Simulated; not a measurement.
# TlCl, PBE: a self-consistent calculation at fixed positions

Program: an electronic-structure code (development build), plane waves with its own PAW datasets. The cell is a known structure type with other elements put in, at an estimated volume. It was generated, and needn't be a real material.

## Input

Lengths are in Å, energies in eV and positions fractional. Keys for the starting density, mixing and convergence are left out.

```yaml
crystal:
  lattice:
    - [3.828272, 0.0, 0.0]
    - [0.0, 3.828272, 0.0]
    - [0.0, 0.0, 3.828272]
  atoms:
    - { symbol: Tl, position: [0.0, 0.0, 0.0] }
    - { symbol: Cl, position: [0.5, 0.5, 0.5] }
kpoints:
  mp_grid: { grid: [5, 5, 5], shift: [0.0, 0.0, 0.0] }
magnetization:
  spin_polarized: false
scf:
  occupations: { method: fermi_dirac }
  lower_state_search: "off"
hamiltonian:
  pseudopotentials: { kind: paw }
  xc: pbe
basis:
  ecutwfc: 420
```

## Result

- Free energy: -12525.5969 eV per cell, -6262.7985 eV per atom (its zero depends on the PAW datasets)
- Energy extrapolated to zero smearing: -12525.5969 eV per cell
- Valence electrons: 20
- k-points at the start of the run: 10
- Spin: not polarised

Electrons near each atom are the smooth valence density's integral over a sphere (radii in Å: Tl 1.40, Cl 1.28). The spheres may overlap, only waves up to 11 Å⁻¹ are summed, and the values aren't ionic charges.

| Atom | Electrons |
|---|---|
| Tl 1 | 11.12 |
| Cl 2 | 6.16 |

Long-wave Fourier components of the smooth valence density, as its integral over the cell times exp(-iG·r), in electrons:

| h k l | d, Å | Re | Im |
|---|---|---|---|
| 0 0 1 | 3.828 | 3.86 | 0.00 |
| 0 1 0 | 3.828 | 3.86 | 0.00 |
| 1 0 0 | 3.828 | 3.86 | 0.00 |
| 0 1 1 | 2.707 | 9.15 | 0.00 |
| 0 1 -1 | 2.707 | 9.15 | 0.00 |
| 1 0 1 | 2.707 | 9.15 | 0.00 |
| 1 0 -1 | 2.707 | 9.15 | 0.00 |
| 1 1 0 | 2.707 | 9.15 | 0.00 |
| 1 -1 0 | 2.707 | 9.15 | 0.00 |
| 1 1 1 | 2.210 | 2.78 | 0.00 |
| 1 1 -1 | 2.210 | 2.78 | 0.00 |
| 1 -1 1 | 2.210 | 2.78 | 0.00 |
| 1 -1 -1 | 2.210 | 2.78 | 0.00 |
| 0 0 2 | 1.914 | 4.66 | 0.00 |

This state isn't known to be the ground state.
